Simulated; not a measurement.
# Sb2Be2Na2, PBE: a self-consistent calculation at fixed positions

Program: an electronic-structure code (development build), plane waves with its own PAW datasets. The cell is a slab in vacuum. It was generated, and needn't be a real material.

## Input

Lengths are in Å, energies in eV and positions fractional. Keys for the starting density, mixing and convergence are left out.

```yaml
crystal:
  lattice:
    - [4.146272, 0.0, 0.0]
    - [-2.153456, 3.557741, 0.0]
    - [0.0, 0.0, 20.120778]
  atoms:
    - { symbol: Sb, position: [0.381656, 0.692865, 0.401676] }
    - { symbol: Sb, position: [0.645408, 0.302023, 0.169093] }
    - { symbol: Be, position: [0.294216, 0.680268, 0.175639] }
    - { symbol: Be, position: [0.712206, 0.36792, 0.40549] }
    - { symbol: Na, position: [0.065823, 0.047011, 0.288344] }
    - { symbol: Na, position: [0.034319, 0.054985, 0.060953] }
kpoints:
  mp_grid: { grid: [5, 5, 1], shift: [0.5, 0.5, 0.0] }
magnetization:
  spin_polarized: false
scf:
  occupations: { method: fermi_dirac }
  lower_state_search: "off"
hamiltonian:
  pseudopotentials: { kind: paw }
  xc: pbe
basis:
  ecutwfc: 420
```

## Result

- Free energy: -16127.0263 eV per cell, -2687.8377 eV per atom (its zero depends on the PAW datasets)
- Energy extrapolated to zero smearing: -16127.0015 eV per cell
- Valence electrons: 52
- k-points at the start of the run: 13
- Spin: not polarised

Electrons near each atom are the smooth valence density's integral over a sphere (radii in Å: Sb 1.40, Be 1.31, Na 1.40). The spheres may overlap, only waves up to 11 Å⁻¹ are summed, and the values aren't ionic charges.

| Atom | Electrons |
|---|---|
| Sb 1 | 13.25 |
| Sb 2 | 13.35 |
| Be 3 | 1.94 |
| Be 4 | 1.83 |
| Na 5 | 8.24 |
| Na 6 | 8.21 |

Long-wave Fourier components of the smooth valence density, as its integral over the cell times exp(-iG·r), in electrons:

| h k l | d, Å | Re | Im |
|---|---|---|---|
| 0 0 1 | 20.121 | 0.45 | -36.3 |
| 0 0 2 | 10.060 | -4.66 | -0.46 |
| 0 0 3 | 6.707 | -2.07 | -14.8 |
| 0 0 4 | 5.030 | -11.7 | 6.30 |
| 0 0 5 | 4.024 | 9.29 | -0.40 |
| 1 -1 0 | 3.617 | 3.47 | 0.89 |
| 1 -1 1 | 3.560 | 2.90 | -11.5 |
| 1 -1 -1 | 3.560 | 7.50 | -8.45 |
| 0 1 0 | 3.558 | 5.70 | -4.44 |
| 1 0 0 | 3.547 | -0.72 | -3.19 |
| 0 1 1 | 3.503 | 0.62 | -16.8 |
| 0 1 -1 | 3.503 | 11.5 | -9.69 |
| 1 0 1 | 3.493 | 7.28 | 8.88 |
| 1 0 -1 | 3.493 | 8.40 | 6.64 |

This state isn't known to be the ground state.
